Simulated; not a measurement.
# K2F6BNa, a composed functional: a self-consistent calculation at fixed positions

Program: an electronic-structure code (development build), plane waves with its own PAW datasets. The cell is a slab in vacuum. It was generated, and needn't be a real material.

## Input

Lengths are in Å, energies in eV and positions fractional. Keys for the starting density, mixing and convergence are left out.

```yaml
crystal:
  lattice:
    - [5.81747, 0.0, 0.0]
    - [-3.030868, 5.082548, 0.0]
    - [0.0, 0.0, 15.961145]
  atoms:
    - { symbol: K, position: [0.629571, 0.364007, 0.105409] }
    - { symbol: K, position: [0.96174, 0.022244, 0.259379] }
    - { symbol: F, position: [0.135423, 0.348317, 0.102877] }
    - { symbol: F, position: [0.092817, 0.843116, 0.104153] }
    - { symbol: F, position: [0.466221, 0.048908, 0.256386] }
    - { symbol: F, position: [0.470766, 0.498028, 0.264079] }
    - { symbol: F, position: [0.959788, 0.501555, 0.253421] }
    - { symbol: F, position: [0.634996, 0.87333, 0.09603] }
    - { symbol: B, position: [0.979293, 0.036463, 0.028016] }
    - { symbol: Na, position: [0.297735, 0.674032, 0.18609] }
kpoints:
  mp_grid: { grid: [4, 4, 1], shift: [0.0, 0.0, 0.0] }
magnetization:
  spin_polarized: false
scf:
  occupations: { method: fermi_dirac }
  lower_state_search: "off"
hamiltonian:
  pseudopotentials: { kind: paw }
  xc:
    exchange: { pbe: { weight: 1.0, kappa: 0.999, mu: 0.2123 } }
    correlation: pbesol
basis:
  ecutwfc: 420
```

## Result

- Free energy: -9585.1551 eV per cell, -958.5155 eV per atom (its zero depends on the PAW datasets)
- Energy extrapolated to zero smearing: -9584.9605 eV per cell
- Valence electrons: 72
- k-points at the start of the run: 10
- Spin: not polarised

Electrons near each atom are the smooth valence density's integral over a sphere (radii in Å: K 1.40, F 0.96, B 1.15, Na 1.40). The spheres may overlap, only waves up to 11 Å⁻¹ are summed, and the values aren't ionic charges.

| Atom | Electrons |
|---|---|
| K 1 | 7.80 |
| K 2 | 7.79 |
| F 3 | 6.60 |
| F 4 | 6.59 |
| F 5 | 6.51 |
| F 6 | 6.52 |
| F 7 | 6.54 |
| F 8 | 6.59 |
| B 9 | 1.86 |
| Na 10 | 8.75 |

Long-wave Fourier components of the smooth valence density, as its integral over the cell times exp(-iG·r), in electrons:

| h k l | d, Å | Re | Im |
|---|---|---|---|
| 0 0 1 | 15.961 | 28.3 | -56.0 |
| 0 0 2 | 7.981 | -23.9 | -31.2 |
| 0 0 3 | 5.320 | -10.7 | 3.15 |
| 1 -1 0 | 5.101 | -1.54 | 4.33 |
| 0 1 0 | 5.082 | -1.86 | 3.09 |
| 1 0 0 | 4.997 | 0.49 | -5.06 |
| 1 -1 1 | 4.859 | 3.22 | 5.83 |
| 1 -1 -1 | 4.859 | -3.02 | -0.62 |
| 0 1 1 | 4.843 | 3.44 | 5.57 |
| 0 1 -1 | 4.843 | -2.26 | -1.02 |
| 1 0 1 | 4.768 | -3.56 | -0.38 |
| 1 0 -1 | 4.768 | 7.06 | -2.53 |
| 1 -1 2 | 4.298 | 8.33 | 2.16 |
| 1 -1 -2 | 4.298 | 1.78 | -4.17 |

This state isn't known to be the ground state.
